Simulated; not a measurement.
# Os2Si2Sm, r2SCAN +U with spin-orbit coupling: a self-consistent calculation at fixed positions

Program: an electronic-structure code (development build), plane waves with its own PAW datasets. The cell is strained, with displaced atoms. It was generated, and needn't be a real material.

## Input

Lengths are in Å, energies in eV and positions fractional. Keys for the starting density, mixing and convergence are left out.

```yaml
crystal:
  lattice:
    - [0.005422, 4.270815, 0.039424]
    - [4.344544, 0.005422, 0.047561]
    - [2.118743, 2.091501, -4.978924]
  atoms:
    - { symbol: Os, position: [0.712115, 0.265155, 0.533447] }
    - { symbol: Os, position: [0.252731, 0.745306, 0.518647] }
    - { symbol: Si, position: [0.369542, 0.380106, 0.22234] }
    - { symbol: Si, position: [0.613197, 0.631599, 0.740427] }
    - { symbol: Sm, position: [0.062488, 0.039031, 0.974725] }
kpoints:
  mp_grid: { grid: [5, 5, 4], shift: [0.5, 0.0, 0.0] }
magnetization:
  noncollinear: true
  spin_orbit: true
scf:
  occupations: { method: fermi_dirac }
hamiltonian:
  pseudopotentials: { kind: paw_fr }
  xc: r2scan
  hubbard:
    projectors: all-electron-ortho-atomic
    sites: [{ species: Sm, l: f, u: 3.3, j: 0.62 }]
basis:
  ecutwfc: 500
```

## Result

- Free energy: -32262.0570 eV per cell, -6452.4114 eV per atom (its zero depends on the PAW datasets)
- Energy extrapolated to zero smearing: -32261.9831 eV per cell
- Valence electrons: 56
- k-points at the start of the run: 51
- Spin: spinor wavefunctions, with every site's spin moment under 0.01 μB

Electrons near each atom are the smooth valence density's integral over a sphere (radii in Å: Os 1.40, Si 1.40, Sm 1.40). The spheres may overlap, only waves up to 11 Å⁻¹ are summed, and the values aren't ionic charges.

| Atom | Electrons |
|---|---|
| Os 1 | 14.92 |
| Os 2 | 14.89 |
| Si 3 | 3.47 |
| Si 4 | 4.17 |
| Sm 5 | 13.76 |

Eigenvalues of the Hubbard occupation matrices (spin and orbital together):

- Sm 5 4f: 0.01 0.01 0.01 0.01 0.01 0.01 0.01 0.01 0.91 0.91 0.94 0.94 0.95 0.95

Long-wave Fourier components of the smooth valence density, as the integral over the cell of the density times exp(-iG·r), in electrons:

| h k l | d, Å | Re | Im |
|---|---|---|---|
| 0 0 1 | 5.021 | -13.0 | 6.29 |
| 0 1 0 | 4.019 | 6.45 | -2.53 |
| 1 0 0 | 3.956 | 4.35 | -4.67 |
| 0 1 1 | 3.955 | 10.4 | -1.69 |
| 1 0 1 | 3.904 | 9.62 | -3.12 |
| 1 1 1 | 3.049 | -8.39 | -2.14 |
| 1 -1 0 | 3.042 | -6.98 | -3.71 |
| 0 1 -1 | 2.680 | 8.36 | -3.13 |
| 1 0 -1 | 2.658 | 10.1 | -3.29 |
| 1 1 0 | 2.640 | 21.7 | -3.34 |
| 0 1 2 | 2.623 | 6.08 | 1.57 |
| 1 0 2 | 2.611 | 7.76 | -0.20 |
| 1 -1 1 | 2.604 | 22.8 | -0.22 |
| 1 -1 -1 | 2.599 | 21.4 | 2.28 |

A later search on this cell and these settings reached a state 795 meV per atom lower, so the state above isn't the ground state. An open f shell has many self-consistent states, and a run often ends in a higher one.
